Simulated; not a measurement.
# Cu2Se4, PBE +U with spin-orbit coupling: a self-consistent calculation at fixed positions

Program: an electronic-structure code (development build), plane waves with its own PAW datasets. The cell matches entry 1537329 of the Crystallography Open Database, at 0.981 times its volume per atom.

## Input

Lengths are in Å, energies in eV and positions fractional. Keys for the starting density, mixing and convergence are left out.

```yaml
crystal:
  lattice:
    - [5.06975636, 0.0, 0.0]
    - [0.0, 6.25101059, 0.0]
    - [0.0, 0.0, 3.78716662]
  atoms:
    - { symbol: Cu, position: [0.0, 0.0, 0.0], spin: 1, spin_axis: [0.0, 0.0, 1.0] }
    - { symbol: Cu, position: [0.5, 0.5, 0.5], spin: 1, spin_axis: [0.0, 0.0, 1.0] }
    - { symbol: Se, position: [0.176, 0.387, 0.0] }
    - { symbol: Se, position: [0.824, 0.613, 0.0] }
    - { symbol: Se, position: [0.676, 0.113, 0.5] }
    - { symbol: Se, position: [0.324, 0.887, 0.5] }
kpoints:
  mp_grid: { grid: [4, 3, 5], shift: [0.5, 0.0, 0.5] }
magnetization:
  noncollinear: true
  spin_orbit: true
scf:
  occupations: { method: fermi_dirac }
hamiltonian:
  pseudopotentials: { kind: paw_fr }
  xc: pbe
  hubbard:
    projectors: all-electron-ortho-atomic
    sites: [{ species: Cu, l: d, u_eff: 2.16 }]
basis:
  ecutwfc: 420
```

## Result

- Free energy: -35127.9304 eV per cell, -5854.6551 eV per atom (its zero depends on the PAW datasets)
- Energy extrapolated to zero smearing: -35127.8900 eV per cell
- Valence electrons: 102
- k-points at the start of the run: 12
- Spin: spinor wavefunctions, with every site's spin moment under 0.01 μB

Electrons near each atom are the smooth valence density's integral over a sphere (radii in Å: Cu 1.40, Se 1.40). The spheres may overlap, only waves up to 11 Å⁻¹ are summed, and the values aren't ionic charges.

| Atom | Electrons |
|---|---|
| Cu 1 | 18.47 |
| Cu 2 | 18.47 |
| Se 3 | 15.06 |
| Se 4 | 15.06 |
| Se 5 | 15.06 |
| Se 6 | 15.06 |

Eigenvalues of the Hubbard occupation matrices (spin and orbital together):

- Cu 1 3d: 0.95 0.95 0.95 0.95 0.99 0.99 0.99 0.99 0.99 0.99
- Cu 2 3d: 0.95 0.95 0.95 0.95 0.99 0.99 0.99 0.99 0.99 0.99

Long-wave Fourier components of the smooth valence density, as its integral over the cell times exp(-iG·r), in electrons:

| h k l | d, Å | Re | Im |
|---|---|---|---|
| 1 1 0 | 3.938 | 15.2 | 0.00 |
| 1 -1 0 | 3.938 | 15.2 | 0.00 |
| 0 1 1 | 3.239 | -4.27 | 0.00 |
| 0 1 -1 | 3.239 | -4.27 | 0.00 |
| 0 2 0 | 3.126 | 36.4 | 0.00 |
| 1 0 1 | 3.034 | 48.8 | 0.00 |
| 1 0 -1 | 3.034 | 48.8 | 0.00 |
| 1 1 1 | 2.729 | -23.6 | 0.00 |
| 1 1 -1 | 2.729 | -23.6 | 0.00 |
| 1 -1 1 | 2.729 | 23.6 | 0.00 |
| 1 -1 -1 | 2.729 | 23.6 | 0.00 |
| 1 2 0 | 2.660 | 35.3 | 0.00 |
| 1 -2 0 | 2.660 | -35.3 | 0.00 |
| 2 0 0 | 2.535 | 3.59 | 0.00 |

This state isn't known to be the ground state.
